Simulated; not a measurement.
# SnErAu, r2SCAN: a self-consistent calculation at fixed positions

Program: an electronic-structure code (development build), plane waves with its own PAW datasets. The cell matches entry 1510129 of the Crystallography Open Database, at 0.995 times its volume per atom.

## Input

Lengths are in Å, energies in eV and positions fractional. Keys for the starting density, mixing and convergence are left out.

```yaml
crystal:
  lattice:
    - [0.0, 3.297646, 3.297646]
    - [3.297646, 0.0, 3.297646]
    - [3.297646, 3.297646, 0.0]
  atoms:
    - { symbol: Sn, position: [0.0, 0.0, 0.0] }
    - { symbol: Er, position: [0.5, 0.5, 0.5] }
    - { symbol: Au, position: [0.25, 0.25, 0.25] }
kpoints:
  mp_grid: { grid: [5, 5, 5], shift: [0.0, 0.0, 0.0] }
magnetization:
  spin_polarized: false
scf:
  occupations: { method: fermi_dirac }
  lower_state_search: standard
hamiltonian:
  pseudopotentials: { kind: paw }
  xc: r2scan
basis:
  ecutwfc: 500
```

## Result

- Free energy: -31301.2652 eV per cell, -10433.7551 eV per atom (its zero depends on the PAW datasets)
- Energy extrapolated to zero smearing: -31301.0600 eV per cell
- Valence electrons: 55
- k-points at the start of the run: 63 (the crystal's symmetry wasn't imposed)
- Spin: not polarised

Electrons near each atom are the smooth valence density's integral over a sphere (radii in Å: Sn 1.40, Er 1.40, Au 1.40). The spheres may overlap, only waves up to 11 Å⁻¹ are summed, and the values aren't ionic charges.

| Atom | Electrons |
|---|---|
| Sn 1 | 12.34 |
| Er 2 | 20.03 |
| Au 3 | 18.09 |

Long-wave Fourier components of the smooth valence density, as its integral over the cell times exp(-iG·r), in electrons:

| h k l | d, Å | Re | Im |
|---|---|---|---|
| 1 1 1 | 3.808 | -6.80 | 14.0 |
| 0 0 1 | 3.808 | -6.80 | -14.0 |
| 0 1 0 | 3.808 | -6.80 | -14.0 |
| 1 0 0 | 3.808 | -6.80 | -14.0 |
| 0 1 1 | 3.298 | 11.5 | 0.00 |
| 1 0 1 | 3.298 | 11.5 | 0.00 |
| 1 1 0 | 3.298 | 11.5 | 0.00 |
| 1 1 2 | 2.332 | 27.1 | 0.00 |
| 1 2 1 | 2.332 | 27.1 | 0.00 |
| 1 -1 0 | 2.332 | 27.1 | 0.00 |
| 2 1 1 | 2.332 | 27.1 | 0.00 |
| 0 1 -1 | 2.332 | 27.1 | 0.00 |
| 1 0 -1 | 2.332 | 27.1 | 0.00 |
| 0 2 1 | 1.989 | -5.05 | 6.86 |

This state isn't known to be the ground state.
